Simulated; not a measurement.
# IrF6Ba, a composed functional: a self-consistent calculation at fixed positions

Program: an electronic-structure code (development build), plane waves with its own PAW datasets. The cell matches entry 2016268 of the Crystallography Open Database, at 0.976 times its volume per atom.

## Input

Lengths are in Å, energies in eV and positions fractional. Keys for the starting density, mixing and convergence are left out.

```yaml
crystal:
  lattice:
    - [3.668075, 2.117768, 2.407723]
    - [-3.668075, 2.117768, 2.407723]
    - [0.0, -4.235527, 2.407723]
  atoms:
    - { symbol: Ir, position: [0.0, 0.0, 0.0] }
    - { symbol: F, position: [0.2369, 0.3236, 0.9315] }
    - { symbol: F, position: [0.9315, 0.2369, 0.3236] }
    - { symbol: F, position: [0.3236, 0.9315, 0.2369] }
    - { symbol: F, position: [0.7631, 0.6764, 0.0685] }
    - { symbol: F, position: [0.0685, 0.7631, 0.6764] }
    - { symbol: F, position: [0.6764, 0.0685, 0.7631] }
    - { symbol: Ba, position: [0.5, 0.5001, 0.5] }
kpoints:
  mp_grid: { grid: [4, 4, 4], shift: [0.0, 0.0, 0.0] }
magnetization:
  spin_polarized: false
scf:
  occupations: { method: gaussian, width: 0.0426 }
  lower_state_search: "off"
hamiltonian:
  pseudopotentials: { kind: paw }
  xc: { exchange: r2scan, correlation: pbesol }
basis:
  ecutwfc: 500
```

## Result

- Free energy: -22808.6639 eV per cell, -2851.0830 eV per atom (its zero depends on the PAW datasets)
- Energy extrapolated to zero smearing: -22808.6523 eV per cell
- Valence electrons: 69
- k-points at the start of the run: 36
- Spin: not polarised

Electrons near each atom are the smooth valence density's integral over a sphere (radii in Å: Ir 1.40, F 0.96, Ba 1.40). The spheres may overlap, only waves up to 11 Å⁻¹ are summed, and the values aren't ionic charges.

| Atom | Electrons |
|---|---|
| Ir 1 | 16.69 |
| F 2 | 6.78 |
| F 3 | 6.78 |
| F 4 | 6.78 |
| F 5 | 6.78 |
| F 6 | 6.78 |
| F 7 | 6.78 |
| Ba 8 | 7.29 |

Long-wave Fourier components of the smooth valence density, as its integral over the cell times exp(-iG·r), in electrons:

| h k l | d, Å | Re | Im |
|---|---|---|---|
| 0 1 0 | 4.771 | 14.0 | 0.00 |
| 1 0 0 | 4.771 | 14.0 | 0.00 |
| 0 0 1 | 4.771 | 14.0 | 0.00 |
| 0 1 -1 | 3.668 | 12.8 | 0.00 |
| 1 0 -1 | 3.668 | 12.8 | 0.00 |
| 1 -1 0 | 3.668 | 12.8 | 0.00 |
| 1 1 0 | 3.140 | 8.52 | 0.00 |
| 0 1 1 | 3.140 | 8.52 | 0.00 |
| 1 0 1 | 3.140 | 8.52 | 0.00 |
| 1 1 -1 | 2.908 | 15.5 | 0.00 |
| 1 -1 1 | 2.908 | 15.5 | 0.00 |
| 1 -1 -1 | 2.908 | 15.5 | 0.00 |
| 1 1 1 | 2.408 | -23.0 | 0.00 |
| 0 2 0 | 2.385 | 0.72 | 0.00 |

This state isn't known to be the ground state.
